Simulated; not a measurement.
# Sn4S4, r2SCAN: a self-consistent calculation at fixed positions

Program: an electronic-structure code (development build), plane waves with its own PAW datasets. The cell matches entry 9008785 of the Crystallography Open Database, at 0.965 times its volume per atom.

## Input

Lengths are in Å, energies in eV and positions fractional. Keys for the starting density, mixing and convergence are left out.

```yaml
crystal:
  lattice:
    - [4.27905164, 0.0, 0.0]
    - [0.0, 11.04845204, 0.0]
    - [0.0, 0.0, 3.93316987]
  atoms:
    - { symbol: Sn, position: [0.115, 0.118, 0.25] }
    - { symbol: Sn, position: [0.885, 0.882, 0.75] }
    - { symbol: Sn, position: [0.615, 0.382, 0.75] }
    - { symbol: Sn, position: [0.385, 0.618, 0.25] }
    - { symbol: S, position: [0.478, 0.85, 0.25] }
    - { symbol: S, position: [0.522, 0.15, 0.75] }
    - { symbol: S, position: [0.978, 0.65, 0.75] }
    - { symbol: S, position: [0.022, 0.35, 0.25] }
kpoints:
  mp_grid: { grid: [4, 2, 5], shift: [0.0, 0.5, 0.5] }
magnetization:
  spin_polarized: false
scf:
  occupations: { method: fermi_dirac }
  lower_state_search: "off"
hamiltonian:
  pseudopotentials: { kind: paw }
  xc: r2scan
basis:
  ecutwfc: 500
```

## Result

- Free energy: -27781.5766 eV per cell, -3472.6971 eV per atom (its zero depends on the PAW datasets)
- Energy extrapolated to zero smearing: -27781.5764 eV per cell
- Valence electrons: 80
- k-points at the start of the run: 9
- Spin: not polarised

Electrons near each atom are the smooth valence density's integral over a sphere (radii in Å: Sn 1.40, S 1.32). The spheres may overlap, only waves up to 11 Å⁻¹ are summed, and the values aren't ionic charges.

| Atom | Electrons |
|---|---|
| Sn 1 | 12.11 |
| Sn 2 | 12.11 |
| Sn 3 | 12.11 |
| Sn 4 | 12.11 |
| S 5 | 5.35 |
| S 6 | 5.35 |
| S 7 | 5.35 |
| S 8 | 5.35 |

Long-wave Fourier components of the smooth valence density, as its integral over the cell times exp(-iG·r), in electrons:

| h k l | d, Å | Re | Im |
|---|---|---|---|
| 0 2 0 | 5.524 | -1.65 | 0.00 |
| 1 1 0 | 3.990 | 13.2 | 0.00 |
| 1 -1 0 | 3.990 | 13.2 | 0.00 |
| 1 2 0 | 3.383 | -21.7 | 0.00 |
| 1 -2 0 | 3.383 | 21.7 | 0.00 |
| 0 2 1 | 3.204 | -22.9 | 0.00 |
| 0 2 -1 | 3.204 | 22.9 | 0.00 |
| 1 0 1 | 2.896 | -22.0 | 0.00 |
| 1 0 -1 | 2.896 | 22.0 | 0.00 |
| 1 1 1 | 2.801 | -23.1 | 0.00 |
| 1 1 -1 | 2.801 | 23.1 | 0.00 |
| 1 -1 1 | 2.801 | 23.1 | 0.00 |
| 1 -1 -1 | 2.801 | -23.1 | 0.00 |
| 1 3 0 | 2.791 | -4.92 | 0.00 |

This state isn't known to be the ground state.
